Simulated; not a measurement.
# LaBAl2Ru2, r2SCAN: a self-consistent calculation at fixed positions

Program: an electronic-structure code (development build), plane waves with its own PAW datasets. The cell is strained, with displaced atoms. It was generated, and needn't be a real material.

## Input

Lengths are in Å, energies in eV and positions fractional. Keys for the starting density, mixing and convergence are left out.

```yaml
crystal:
  lattice:
    - [4.159502, -0.003969, -0.007786]
    - [-0.003969, 4.14899, 0.004439]
    - [-0.010469, 0.005969, 5.545959]
  atoms:
    - { symbol: La, position: [0.990327, 0.991666, 0.487417] }
    - { symbol: B, position: [0.996722, 0.977137, 0.986745] }
    - { symbol: Al, position: [0.50944, 0.509475, 0.246587] }
    - { symbol: Al, position: [0.519174, 0.517997, 0.739685] }
    - { symbol: Ru, position: [0.997338, 0.523091, 0.000428] }
    - { symbol: Ru, position: [0.523714, 0.005635, 0.995987] }
kpoints:
  mp_grid: { grid: [4, 4, 3], shift: [0.0, 0.5, 0.5] }
magnetization:
  spin_polarized: false
scf:
  occupations: { method: fermi_dirac }
  lower_state_search: "off"
hamiltonian:
  pseudopotentials: { kind: paw }
  xc: r2scan
basis:
  ecutwfc: 500
```

## Result

- Free energy: -19286.9620 eV per cell, -3214.4937 eV per atom (its zero depends on the PAW datasets)
- Energy extrapolated to zero smearing: -19286.9276 eV per cell
- Valence electrons: 52
- k-points at the start of the run: 24
- Spin: not polarised

Electrons near each atom are the smooth valence density's integral over a sphere (radii in Å: La 1.40, B 1.15, Al 1.40, Ru 1.40). The spheres may overlap, only waves up to 11 Å⁻¹ are summed, and the values aren't ionic charges.

| Atom | Electrons |
|---|---|
| La 1 | 8.26 |
| B 2 | 3.41 |
| Al 3 | 2.58 |
| Al 4 | 2.50 |
| Ru 5 | 15.69 |
| Ru 6 | 15.64 |

Long-wave Fourier components of the smooth valence density, as its integral over the cell times exp(-iG·r), in electrons:

| h k l | d, Å | Re | Im |
|---|---|---|---|
| 0 0 1 | 5.546 | 21.9 | -0.13 |
| 1 0 0 | 4.160 | 5.74 | 2.72 |
| 0 1 0 | 4.149 | 5.68 | 2.21 |
| 1 0 -1 | 3.334 | -2.90 | 2.04 |
| 0 1 1 | 3.326 | -3.01 | 1.23 |
| 1 0 1 | 3.322 | -3.01 | 0.98 |
| 0 1 -1 | 3.319 | -2.95 | 1.09 |
| 1 -1 0 | 2.940 | -12.7 | -0.62 |
| 1 1 0 | 2.935 | -12.7 | 3.48 |
| 0 0 2 | 2.773 | 21.6 | 1.07 |
| 1 -1 -1 | 2.602 | -18.5 | -0.24 |
| 1 1 -1 | 2.595 | -18.3 | 2.86 |
| 1 -1 1 | 2.593 | -18.4 | -0.92 |
| 1 1 1 | 2.593 | -18.3 | 2.17 |

This state isn't known to be the ground state.
